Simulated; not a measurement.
# Sr2GaTaP6, a composed functional: a self-consistent calculation at fixed positions

Program: an electronic-structure code (development build), plane waves with its own PAW datasets. The cell is a known structure type with other elements put in, at an estimated volume. It was generated, and needn't be a real material.

## Input

Lengths are in Å, energies in eV and positions fractional. Keys for the starting density, mixing and convergence are left out.

```yaml
crystal:
  lattice:
    - [0.0, 6.201755, 0.0]
    - [6.201755, 0.0, 0.0]
    - [3.100878, 3.100878, -4.390917]
  atoms:
    - { symbol: Sr, position: [0.75, 0.25, 0.5] }
    - { symbol: Sr, position: [0.25, 0.75, 0.5] }
    - { symbol: Ga, position: [0.0, 0.0, 0.0] }
    - { symbol: Ta, position: [0.5, 0.5, 0.0] }
    - { symbol: P, position: [0.2499, 0.2499, 0.5002] }
    - { symbol: P, position: [0.7501, 0.7501, 0.4998] }
    - { symbol: P, position: [0.2327, 0.2671, 0.0] }
    - { symbol: P, position: [0.2671, 0.7673, 0.0] }
    - { symbol: P, position: [0.7673, 0.7329, 0.0] }
    - { symbol: P, position: [0.7329, 0.2327, 0.0] }
kpoints:
  mp_grid: { grid: [4, 4, 4], shift: [0.0, 0.0, 0.5] }
magnetization:
  spin_polarized: false
scf:
  occupations: { method: gaussian, width: 0.1883 }
  lower_state_search: "off"
hamiltonian:
  pseudopotentials: { kind: paw }
  xc: { exchange: r2scan, correlation: pbe }
basis:
  ecutwfc: 500
```

## Result

- Free energy: -25393.4221 eV per cell, -2539.3422 eV per atom (its zero depends on the PAW datasets)
- Energy extrapolated to zero smearing: -25393.3628 eV per cell
- Valence electrons: 76
- k-points at the start of the run: 12
- Spin: not polarised

Electrons near each atom are the smooth valence density's integral over a sphere (radii in Å: Sr 1.40, Ga 1.40, Ta 1.40, P 1.39). The spheres may overlap, only waves up to 11 Å⁻¹ are summed, and the values aren't ionic charges.

| Atom | Electrons |
|---|---|
| Sr 1 | 8.15 |
| Sr 2 | 8.15 |
| Ga 3 | 13.39 |
| Ta 4 | 12.61 |
| P 5 | 5.00 |
| P 6 | 5.00 |
| P 7 | 5.00 |
| P 8 | 5.00 |
| P 9 | 5.00 |
| P 10 | 5.00 |

Long-wave Fourier components of the smooth valence density, as its integral over the cell times exp(-iG·r), in electrons:

| h k l | d, Å | Re | Im |
|---|---|---|---|
| 0 1 0 | 5.066 | 1.13 | 0.00 |
| 1 0 0 | 5.066 | 1.13 | 0.00 |
| 0 1 1 | 5.066 | 1.13 | 0.00 |
| 1 0 1 | 5.066 | 1.13 | 0.00 |
| 0 0 1 | 4.391 | 13.1 | 0.00 |
| 1 1 1 | 4.385 | 12.9 | 0.00 |
| 1 -1 0 | 4.385 | 12.9 | 0.00 |
| 1 1 0 | 3.103 | 21.7 | 0.00 |
| 1 1 2 | 3.103 | 21.7 | 0.00 |
| 1 -1 1 | 3.103 | 21.7 | 0.00 |
| 1 -1 -1 | 3.103 | 21.7 | 0.00 |
| 0 2 1 | 3.101 | 22.0 | 0.00 |
| 2 0 1 | 3.101 | 22.0 | 0.00 |
| 0 1 -1 | 2.647 | 2.83 | 0.00 |

This state isn't known to be the ground state.
